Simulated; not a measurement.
# Ni4As4Ge4, r2SCAN: a self-consistent calculation at fixed positions

Program: an electronic-structure code (development build), plane waves with its own PAW datasets. The cell is a known structure type with other elements put in, at an estimated volume. It was generated, and needn't be a real material.

## Input

Lengths are in Å, energies in eV and positions fractional. Keys for the starting density, mixing and convergence are left out.

```yaml
crystal:
  lattice:
    - [5.562822, 0.0, 0.0]
    - [0.0, 5.562822, 0.0]
    - [0.0, 0.0, 5.562822]
  atoms:
    - { symbol: Ni, position: [0.0001, 0.0001, 0.0001] }
    - { symbol: Ni, position: [0.4999, 0.9999, 0.5001] }
    - { symbol: Ni, position: [0.5001, 0.4999, 0.9999] }
    - { symbol: Ni, position: [0.9999, 0.5001, 0.4999] }
    - { symbol: As, position: [0.6208, 0.6208, 0.6208] }
    - { symbol: As, position: [0.8792, 0.3792, 0.1208] }
    - { symbol: As, position: [0.1208, 0.8792, 0.3792] }
    - { symbol: As, position: [0.3792, 0.1208, 0.8792] }
    - { symbol: Ge, position: [0.3789, 0.3789, 0.3789] }
    - { symbol: Ge, position: [0.1211, 0.6211, 0.8789] }
    - { symbol: Ge, position: [0.8789, 0.1211, 0.6211] }
    - { symbol: Ge, position: [0.6211, 0.8789, 0.1211] }
kpoints:
  mp_grid: { grid: [3, 3, 3], shift: [0.5, 0.5, 0.5] }
magnetization:
  spin_polarized: false
scf:
  occupations: { method: gaussian, width: 0.0422 }
  lower_state_search: "off"
hamiltonian:
  pseudopotentials: { kind: paw }
  xc: r2scan
basis:
  ecutwfc: 500
```

## Result

- Free energy: -60050.1858 eV per cell, -5004.1822 eV per atom (its zero depends on the PAW datasets)
- Energy extrapolated to zero smearing: -60050.1759 eV per cell
- Valence electrons: 188
- k-points at the start of the run: 4
- Spin: not polarised

Electrons near each atom are the smooth valence density's integral over a sphere (radii in Å: Ni 1.38, As 1.40, Ge 1.40). The spheres may overlap, only waves up to 11 Å⁻¹ are summed, and the values aren't ionic charges.

| Atom | Electrons |
|---|---|
| Ni 1 | 18.33 |
| Ni 2 | 18.33 |
| Ni 3 | 18.33 |
| Ni 4 | 18.33 |
| As 5 | 14.42 |
| As 6 | 14.42 |
| As 7 | 14.42 |
| As 8 | 14.42 |
| Ge 9 | 13.24 |
| Ge 10 | 13.24 |
| Ge 11 | 13.24 |
| Ge 12 | 13.24 |

Long-wave Fourier components of the smooth valence density, as its integral over the cell times exp(-iG·r), in electrons:

| h k l | d, Å | Re | Im |
|---|---|---|---|
| 0 1 1 | 3.933 | 0.00 | -1.26 |
| 0 1 -1 | 3.933 | 0.00 | -1.26 |
| 1 0 1 | 3.933 | 0.00 | -1.26 |
| 1 0 -1 | 3.933 | 0.00 | 1.26 |
| 1 1 0 | 3.933 | 0.00 | -1.26 |
| 1 -1 0 | 3.933 | 0.00 | -1.26 |
| 1 1 1 | 3.212 | 25.1 | -0.54 |
| 1 1 -1 | 3.212 | 25.1 | 0.54 |
| 1 -1 1 | 3.212 | 25.1 | 0.54 |
| 1 -1 -1 | 3.212 | 25.1 | -0.54 |
| 0 0 2 | 2.781 | 56.5 | 0.00 |
| 0 2 0 | 2.781 | 56.5 | 0.00 |
| 2 0 0 | 2.781 | 56.5 | 0.00 |
| 0 1 2 | 2.488 | 0.00 | 0.51 |

This state isn't known to be the ground state.
